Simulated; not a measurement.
# Sr4Se4, PBE with spin-orbit coupling: a self-consistent calculation at fixed positions

Program: an electronic-structure code (development build), plane waves with its own PAW datasets. The cell is strained, with displaced atoms. It was generated, and needn't be a real material. It carries a charge of +1 e.

## Input

Lengths are in Å, energies in eV and positions fractional. Keys for the starting density, mixing and convergence are left out.

```yaml
crystal:
  lattice:
    - [-6.341537, 0.142193, -0.118536]
    - [0.118536, 0.155813, 6.099539]
    - [3.087843, 6.61306, 3.26485]
  atoms:
    - { symbol: Sr, position: [0.008561, 0.971448, 0.019251] }
    - { symbol: Sr, position: [0.545331, 0.42402, 0.04932] }
    - { symbol: Sr, position: [0.77708, 0.71199, 0.513607] }
    - { symbol: Sr, position: [0.244682, 0.215189, 0.497114] }
    - { symbol: Se, position: [0.751754, 0.250943, 0.52769] }
    - { symbol: Se, position: [0.259443, 0.706055, 0.50512] }
    - { symbol: Se, position: [0.964484, 0.504331, 0.98742] }
    - { symbol: Se, position: [0.505494, 0.92073, 0.074598] }
kpoints:
  mp_grid: { grid: [3, 4, 3], shift: [0.5, 0.0, 0.0] }
magnetization:
  noncollinear: true
  spin_orbit: true
scf:
  occupations: { method: fermi_dirac }
hamiltonian:
  pseudopotentials: { kind: paw_fr }
  xc: pbe
total_charge: 1
basis:
  ecutwfc: 420
```

## Result

- Free energy: -36077.8502 eV per cell, -4509.7313 eV per atom (its zero depends on the PAW datasets)
- Energy extrapolated to zero smearing: -36077.7579 eV per cell
- Valence electrons: 103
- k-points at the start of the run: 19
- Spin: spinor wavefunctions, with every site's spin moment under 0.01 μB

Electrons near each atom are the smooth valence density's integral over a sphere (radii in Å: Sr 1.40, Se 1.40). The spheres may overlap, only waves up to 11 Å⁻¹ are summed, and the values aren't ionic charges.

| Atom | Electrons |
|---|---|
| Sr 1 | 7.99 |
| Sr 2 | 8.00 |
| Sr 3 | 8.05 |
| Sr 4 | 7.97 |
| Se 5 | 15.02 |
| Se 6 | 14.97 |
| Se 7 | 15.02 |
| Se 8 | 15.00 |

Long-wave Fourier components of the smooth valence density, as the integral over the cell of the density times exp(-iG·r), in electrons:

| h k l | d, Å | Re | Im |
|---|---|---|---|
| 0 0 1 | 6.595 | -1.82 | -5.39 |
| 1 0 0 | 5.813 | 0.83 | 5.43 |
| 0 1 1 | 5.639 | 5.55 | -1.12 |
| 1 0 -1 | 5.611 | 3.16 | -3.48 |
| 0 1 0 | 5.426 | -5.16 | 4.58 |
| 1 -1 -1 | 4.480 | -0.81 | -3.39 |
| 1 1 0 | 4.305 | 1.36 | -5.89 |
| 1 1 1 | 3.720 | -25.9 | -2.44 |
| 1 -1 -2 | 3.714 | -24.7 | -10.3 |
| 1 -1 0 | 3.697 | -26.1 | -1.31 |
| 1 0 1 | 3.691 | -1.03 | 12.2 |
| 0 1 2 | 3.653 | -6.83 | -5.73 |
| 1 0 -2 | 3.537 | 0.84 | -10.2 |
| 1 1 -1 | 3.500 | -21.8 | -9.83 |

This state isn't known to be the ground state.
